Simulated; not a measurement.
# Sc4Ru8, PBE: a self-consistent calculation at fixed positions

Program: an electronic-structure code (development build), plane waves with its own PAW datasets. The cell is a known structure type with other elements put in, at an estimated volume. It was generated, and needn't be a real material.

## Input

Lengths are in Å, energies in eV and positions fractional. Keys for the starting density, mixing and convergence are left out.

```yaml
crystal:
  lattice:
    - [5.261761, 0.0, 0.0]
    - [-2.630881, 4.556823, 0.0]
    - [0.0, 0.0, 8.708875]
  atoms:
    - { symbol: Sc, position: [0.3333, 0.6667, 0.058] }
    - { symbol: Sc, position: [0.6666, 0.3333, 0.558] }
    - { symbol: Sc, position: [0.3333, 0.6667, 0.442] }
    - { symbol: Sc, position: [0.6667, 0.3334, 0.942] }
    - { symbol: Ru, position: [0.833, 0.666, 0.25] }
    - { symbol: Ru, position: [0.167, 0.833, 0.75] }
    - { symbol: Ru, position: [0.334, 0.167, 0.25] }
    - { symbol: Ru, position: [0.167, 0.334, 0.75] }
    - { symbol: Ru, position: [0.833, 0.167, 0.25] }
    - { symbol: Ru, position: [0.666, 0.833, 0.75] }
    - { symbol: Ru, position: [0.0, 0.0, 0.0] }
    - { symbol: Ru, position: [0.0, 0.0, 0.5] }
kpoints:
  mp_grid: { grid: [4, 4, 2], shift: [0.0, 0.0, 0.0] }
magnetization:
  spin_polarized: false
scf:
  occupations: { method: methfessel_paxton, width: 0.0162 }
  lower_state_search: "off"
hamiltonian:
  pseudopotentials: { kind: paw }
  xc: pbe
basis:
  ecutwfc: 420
```

## Result

- Free energy: -55576.5485 eV per cell, -4631.3790 eV per atom (its zero depends on the PAW datasets)
- Energy extrapolated to zero smearing: -55576.5480 eV per cell
- Valence electrons: 172
- k-points at the start of the run: 14
- Spin: not polarised

Electrons near each atom are the smooth valence density's integral over a sphere (radii in Å: Sc 1.40, Ru 1.40). The spheres may overlap, only waves up to 11 Å⁻¹ are summed, and the values aren't ionic charges.

| Atom | Electrons |
|---|---|
| Sc 1 | 9.47 |
| Sc 2 | 9.47 |
| Sc 3 | 9.47 |
| Sc 4 | 9.47 |
| Ru 5 | 15.21 |
| Ru 6 | 15.21 |
| Ru 7 | 15.21 |
| Ru 8 | 15.21 |
| Ru 9 | 15.21 |
| Ru 10 | 15.21 |
| Ru 11 | 15.21 |
| Ru 12 | 15.21 |

Long-wave Fourier components of the smooth valence density, as its integral over the cell times exp(-iG·r), in electrons:

| h k l | d, Å | Re | Im |
|---|---|---|---|
| 1 0 0 | 4.557 | 21.2 | 0.00 |
| 0 1 0 | 4.557 | 21.2 | 0.00 |
| 1 -1 0 | 4.557 | 21.2 | -0.01 |
| 0 0 2 | 4.354 | -25.4 | 0.00 |
| 1 0 1 | 4.037 | 11.1 | 0.00 |
| 1 0 -1 | 4.037 | -11.1 | 0.00 |
| 0 1 1 | 4.037 | -11.1 | 0.00 |
| 0 1 -1 | 4.037 | 11.1 | 0.00 |
| 1 -1 1 | 4.037 | -11.1 | 0.00 |
| 1 -1 -1 | 4.037 | 11.1 | 0.00 |
| 1 0 2 | 3.148 | 0.56 | 0.00 |
| 1 0 -2 | 3.148 | 0.56 | 0.00 |
| 0 1 2 | 3.148 | 0.56 | 0.00 |
| 0 1 -2 | 3.148 | 0.56 | 0.00 |

This state isn't known to be the ground state.
